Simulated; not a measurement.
# Ag2Sb2Li4, PBE: a self-consistent calculation at fixed positions

Program: an electronic-structure code (development build), plane waves with its own PAW datasets. The cell is a slab in vacuum. It was generated, and needn't be a real material.

## Input

Lengths are in Å, energies in eV and positions fractional. Keys for the starting density, mixing and convergence are left out.

```yaml
crystal:
  lattice:
    - [4.715305, 0.0, 0.0]
    - [2.357039, -4.080468, 0.0]
    - [0.0, 0.0, 17.980251]
  atoms:
    - { symbol: Ag, position: [0.044577, 0.035478, 0.18743] }
    - { symbol: Ag, position: [0.362656, 0.385841, 0.409226] }
    - { symbol: Sb, position: [0.028135, 0.054931, 0.025685] }
    - { symbol: Sb, position: [0.387518, 0.361905, 0.243597] }
    - { symbol: Li, position: [0.391071, 0.37434, 0.079956] }
    - { symbol: Li, position: [0.691101, 0.705023, 0.299666] }
    - { symbol: Li, position: [0.693195, 0.718996, 0.137638] }
    - { symbol: Li, position: [0.03666, 0.05386, 0.345729] }
kpoints:
  mp_grid: { grid: [5, 5, 1], shift: [0.0, 0.5, 0.0] }
magnetization:
  spin_polarized: false
scf:
  occupations: { method: fermi_dirac }
  lower_state_search: "off"
hamiltonian:
  pseudopotentials: { kind: paw }
  xc: pbe
basis:
  ecutwfc: 420
```

## Result

- Free energy: -28969.4848 eV per cell, -3621.1856 eV per atom (its zero depends on the PAW datasets)
- Energy extrapolated to zero smearing: -28969.3983 eV per cell
- Valence electrons: 80
- k-points at the start of the run: 13
- Spin: not polarised

Electrons near each atom are the smooth valence density's integral over a sphere (radii in Å: Ag 1.40, Sb 1.40, Li 1.40). The spheres may overlap, only waves up to 11 Å⁻¹ are summed, and the values aren't ionic charges.

| Atom | Electrons |
|---|---|
| Ag 1 | 18.06 |
| Ag 2 | 17.88 |
| Sb 3 | 12.96 |
| Sb 4 | 13.12 |
| Li 5 | 2.64 |
| Li 6 | 2.59 |
| Li 7 | 2.54 |
| Li 8 | 2.51 |

Long-wave Fourier components of the smooth valence density, as its integral over the cell times exp(-iG·r), in electrons:

| h k l | d, Å | Re | Im |
|---|---|---|---|
| 0 0 1 | 17.980 | 8.49 | -53.4 |
| 0 0 2 | 8.990 | -8.04 | -2.81 |
| 0 0 3 | 5.993 | -0.98 | -6.45 |
| 0 0 4 | 4.495 | 6.32 | 17.3 |
| 1 0 0 | 4.083 | 5.96 | -22.5 |
| 1 1 0 | 4.082 | 21.0 | 11.9 |
| 0 1 0 | 4.080 | 6.03 | -23.4 |
| 1 0 1 | 3.982 | 5.98 | 4.49 |
| 1 0 -1 | 3.982 | 35.8 | 6.63 |
| 1 1 1 | 3.981 | 22.3 | -30.0 |
| 1 1 -1 | 3.981 | 3.47 | -5.91 |
| 0 1 1 | 3.979 | 7.24 | 0.78 |
| 0 1 -1 | 3.979 | 37.2 | 4.87 |
| 1 0 2 | 3.718 | 9.15 | -16.6 |

This state isn't known to be the ground state.
